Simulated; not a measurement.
# Fe6O8, PBE: a self-consistent calculation at fixed positions

Program: an electronic-structure code (development build), plane waves with its own PAW datasets. The cell is strained, with displaced atoms. It was generated, and needn't be a real material.

## Input

Lengths are in Å, energies in eV and positions fractional. Keys for the starting density, mixing and convergence are left out.

```yaml
crystal:
  lattice:
    - [0.074529, 4.213024, 4.15272]
    - [4.343969, 0.056859, 4.17039]
    - [4.365735, 4.25246, 0.035094]
  atoms:
    - { symbol: Fe, position: [0.121189, 0.117738, 0.114785] }
    - { symbol: Fe, position: [0.861784, 0.862149, 0.885358] }
    - { symbol: Fe, position: [0.481664, 0.494801, 0.508744] }
    - { symbol: Fe, position: [0.000715, 0.499751, 0.501405] }
    - { symbol: Fe, position: [0.515712, 0.504665, 0.999784] }
    - { symbol: Fe, position: [0.492792, 0.012858, 0.493681] }
    - { symbol: O, position: [0.262172, 0.259697, 0.259343] }
    - { symbol: O, position: [0.294867, 0.738276, 0.748767] }
    - { symbol: O, position: [0.255201, 0.270473, 0.732555] }
    - { symbol: O, position: [0.737796, 0.262756, 0.750701] }
    - { symbol: O, position: [0.719271, 0.258234, 0.274392] }
    - { symbol: O, position: [0.746771, 0.748428, 0.742968] }
    - { symbol: O, position: [0.266615, 0.746608, 0.248149] }
    - { symbol: O, position: [0.761221, 0.762925, 0.255328] }
kpoints:
  mp_grid: { grid: [4, 4, 4], shift: [0.5, 0.0, 0.5] }
magnetization:
  spin_polarized: false
scf:
  occupations: { method: fermi_dirac }
  lower_state_search: "off"
hamiltonian:
  pseudopotentials: { kind: paw }
  xc: pbe
basis:
  ecutwfc: 420
```

## Result

- Free energy: -31414.1525 eV per cell, -2243.8680 eV per atom (its zero depends on the PAW datasets)
- Energy extrapolated to zero smearing: -31413.7809 eV per cell
- Valence electrons: 144
- k-points at the start of the run: 32
- Spin: not polarised

Electrons near each atom are the smooth valence density's integral over a sphere (radii in Å: Fe 1.40, O 0.95). The spheres may overlap, only waves up to 11 Å⁻¹ are summed, and the values aren't ionic charges.

| Atom | Electrons |
|---|---|
| Fe 1 | 16.17 |
| Fe 2 | 16.18 |
| Fe 3 | 16.03 |
| Fe 4 | 15.81 |
| Fe 5 | 16.01 |
| Fe 6 | 16.06 |
| O 7 | 5.58 |
| O 8 | 5.60 |
| O 9 | 5.68 |
| O 10 | 5.58 |
| O 11 | 5.65 |
| O 12 | 5.66 |
| O 13 | 5.65 |
| O 14 | 5.61 |

Long-wave Fourier components of the smooth valence density, as the integral over the cell of the density times exp(-iG·r), in electrons:

| h k l | d, Å | Re | Im |
|---|---|---|---|
| 1 1 1 | 4.936 | 11.4 | -5.53 |
| 0 0 1 | 4.881 | -8.94 | 0.36 |
| 0 1 0 | 4.850 | -10.3 | 0.05 |
| 1 0 0 | 4.824 | -12.3 | 0.22 |
| 0 1 1 | 4.316 | 1.37 | 0.61 |
| 1 0 1 | 4.204 | 0.73 | 2.54 |
| 1 1 0 | 4.144 | -1.45 | 1.99 |
| 1 1 2 | 3.046 | -22.8 | -3.28 |
| 1 2 1 | 3.008 | -22.2 | -0.14 |
| 1 -1 0 | 2.978 | 23.0 | -0.65 |
| 1 0 -1 | 2.971 | 22.7 | 4.49 |
| 2 1 1 | 2.957 | -22.5 | 0.27 |
| 0 1 -1 | 2.945 | 22.5 | 6.36 |
| 1 2 2 | 2.613 | -36.5 | -1.82 |

This state isn't known to be the ground state. Spin polarisation was switched off, and a magnetic state may lie much lower.
